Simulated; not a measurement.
# O6Ba2YRu, r2SCAN: a self-consistent calculation at fixed positions

Program: an electronic-structure code (development build), plane waves with its own PAW datasets. The cell is strained, with displaced atoms. It was generated, and needn't be a real material.

## Input

Lengths are in Å, energies in eV and positions fractional. Keys for the starting density, mixing and convergence are left out.

```yaml
crystal:
  lattice:
    - [-0.016771, 4.138785, 4.168317]
    - [4.108858, -0.004136, 4.155682]
    - [4.089199, 4.10649, 0.015523]
  atoms:
    - { symbol: O, position: [0.738978, 0.269192, 0.277763] }
    - { symbol: O, position: [0.261722, 0.724765, 0.259922] }
    - { symbol: O, position: [0.236808, 0.736232, 0.737711] }
    - { symbol: O, position: [0.752302, 0.24738, 0.752892] }
    - { symbol: O, position: [0.255542, 0.293041, 0.737956] }
    - { symbol: O, position: [0.737714, 0.735459, 0.248847] }
    - { symbol: Ba, position: [0.223037, 0.240053, 0.254035] }
    - { symbol: Ba, position: [0.75959, 0.754731, 0.733499] }
    - { symbol: "Y", position: [0.992897, 0.994732, 0.990124] }
    - { symbol: Ru, position: [0.510522, 0.501368, 0.476605] }
kpoints:
  mp_grid: { grid: [4, 4, 4], shift: [0.0, 0.0, 0.5] }
magnetization:
  spin_polarized: false
scf:
  occupations: { method: fermi_dirac, width: 0.0109 }
  lower_state_search: "off"
hamiltonian:
  pseudopotentials: { kind: paw }
  xc: r2scan
total_charge: -2
basis:
  ecutwfc: 500
```

## Result

- Free energy: -25075.9994 eV per cell, -2507.5999 eV per atom (its zero depends on the PAW datasets)
- Energy extrapolated to zero smearing: -25075.9982 eV per cell
- Valence electrons: 85
- k-points at the start of the run: 32
- Spin: not polarised

Electrons near each atom are the smooth valence density's integral over a sphere (radii in Å: O 0.95, Ba 1.40, Y 1.40, Ru 1.40). The spheres may overlap, only waves up to 11 Å⁻¹ are summed, and the values aren't ionic charges.

| Atom | Electrons |
|---|---|
| O 1 | 5.89 |
| O 2 | 5.80 |
| O 3 | 5.80 |
| O 4 | 5.82 |
| O 5 | 5.79 |
| O 6 | 5.84 |
| Ba 7 | 7.49 |
| Ba 8 | 7.49 |
| Y 9 | 9.65 |
| Ru 10 | 16.51 |

Long-wave Fourier components of the smooth valence density, as its integral over the cell times exp(-iG·r), in electrons:

| h k l | d, Å | Re | Im |
|---|---|---|---|
| 1 0 0 | 4.791 | -4.30 | 1.23 |
| 0 1 0 | 4.772 | -8.23 | 0.52 |
| 1 1 1 | 4.765 | -10.7 | 0.11 |
| 0 0 1 | 4.741 | -7.55 | -1.29 |
| 1 1 0 | 4.154 | 19.3 | 0.69 |
| 1 0 1 | 4.125 | 18.8 | 2.55 |
| 0 1 1 | 4.107 | 18.9 | 2.38 |
| 2 1 1 | 2.937 | 11.8 | 3.23 |
| 1 -1 0 | 2.923 | 12.1 | 1.10 |
| 1 2 1 | 2.922 | 12.9 | 4.13 |
| 1 0 -1 | 2.920 | 11.9 | -2.95 |
| 0 1 -1 | 2.917 | 12.2 | -1.45 |
| 1 1 2 | 2.898 | 11.9 | 4.76 |
| 2 1 0 | 2.507 | -1.67 | 1.54 |

This state isn't known to be the ground state.
